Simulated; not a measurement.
# Na2Se4As2K4, r2SCAN: a self-consistent calculation at fixed positions

Program: an electronic-structure code (development build), plane waves with its own PAW datasets. The cell is a known structure type with other elements put in, at an estimated volume, with no exact symmetry. It was generated, and needn't be a real material.

## Input

Lengths are in Å, energies in eV and positions fractional. Keys for the starting density, mixing and convergence are left out.

```yaml
crystal:
  lattice:
    - [-0.06325625, -0.2516288, 6.94776732]
    - [6.59390188, 0.09703114, -0.06314435]
    - [3.43812193, 7.90803503, -3.78902963]
  atoms:
    - { symbol: Na, position: [0.221504, 0.018518, 0.953189] }
    - { symbol: Na, position: [0.75267, 0.957486, 0.012038] }
    - { symbol: Se, position: [0.601652, 0.613989, 0.218198] }
    - { symbol: Se, position: [0.33071, 0.391807, 0.755717] }
    - { symbol: Se, position: [0.905904, 0.835957, 0.808557] }
    - { symbol: Se, position: [0.058508, 0.20729, 0.188547] }
    - { symbol: As, position: [0.71122, 0.5347, 0.975236] }
    - { symbol: As, position: [0.215664, 0.479249, 0.008495] }
    - { symbol: K, position: [0.834129, 0.409109, 0.663655] }
    - { symbol: K, position: [0.19078, 0.600841, 0.354037] }
    - { symbol: K, position: [0.687562, 0.071184, 0.308216] }
    - { symbol: K, position: [0.335857, 0.913804, 0.643247] }
kpoints:
  mp_grid: { grid: [3, 3, 3], shift: [0.0, 0.5, 0.0] }
magnetization:
  spin_polarized: false
scf:
  occupations: { method: fermi_dirac }
  lower_state_search: "off"
hamiltonian:
  pseudopotentials: { kind: paw }
  xc: r2scan
basis:
  ecutwfc: 500
```

## Result

- Free energy: -40795.0775 eV per cell, -3399.5898 eV per atom (its zero depends on the PAW datasets)
- Energy extrapolated to zero smearing: -40794.9367 eV per cell
- Valence electrons: 148
- k-points at the start of the run: 14
- Spin: not polarised

Electrons near each atom are the smooth valence density's integral over a sphere (radii in Å: Na 1.40, Se 1.40, As 1.40, K 1.40). The spheres may overlap, only waves up to 11 Å⁻¹ are summed, and the values aren't ionic charges.

| Atom | Electrons |
|---|---|
| Na 1 | 8.37 |
| Na 2 | 8.29 |
| Se 3 | 14.93 |
| Se 4 | 14.97 |
| Se 5 | 15.02 |
| Se 6 | 15.00 |
| As 7 | 13.78 |
| As 8 | 13.83 |
| K 9 | 7.84 |
| K 10 | 7.84 |
| K 11 | 7.83 |
| K 12 | 7.84 |

Long-wave Fourier components of the smooth valence density, as its integral over the cell times exp(-iG·r), in electrons:

| h k l | d, Å | Re | Im |
|---|---|---|---|
| 0 0 1 | 7.716 | 42.1 | 2.96 |
| 1 0 -1 | 6.503 | -1.73 | 1.32 |
| 1 0 0 | 6.160 | 7.79 | -1.16 |
| 0 1 1 | 6.123 | -13.8 | 2.72 |
| 0 1 0 | 6.001 | -20.7 | 2.17 |
| 1 -1 -1 | 4.818 | 2.82 | -0.28 |
| 1 1 0 | 4.737 | -4.52 | -1.05 |
| 1 0 -2 | 4.282 | 3.45 | -4.21 |
| 1 -1 -2 | 4.223 | -30.7 | -11.6 |
| 0 1 2 | 4.111 | -13.4 | 9.17 |
| 1 1 -1 | 4.091 | 16.4 | 3.67 |
| 0 1 -1 | 4.002 | -2.28 | -0.05 |
| 1 0 1 | 3.995 | 15.3 | 7.35 |
| 1 1 1 | 3.985 | -29.2 | -6.69 |

This state isn't known to be the ground state.
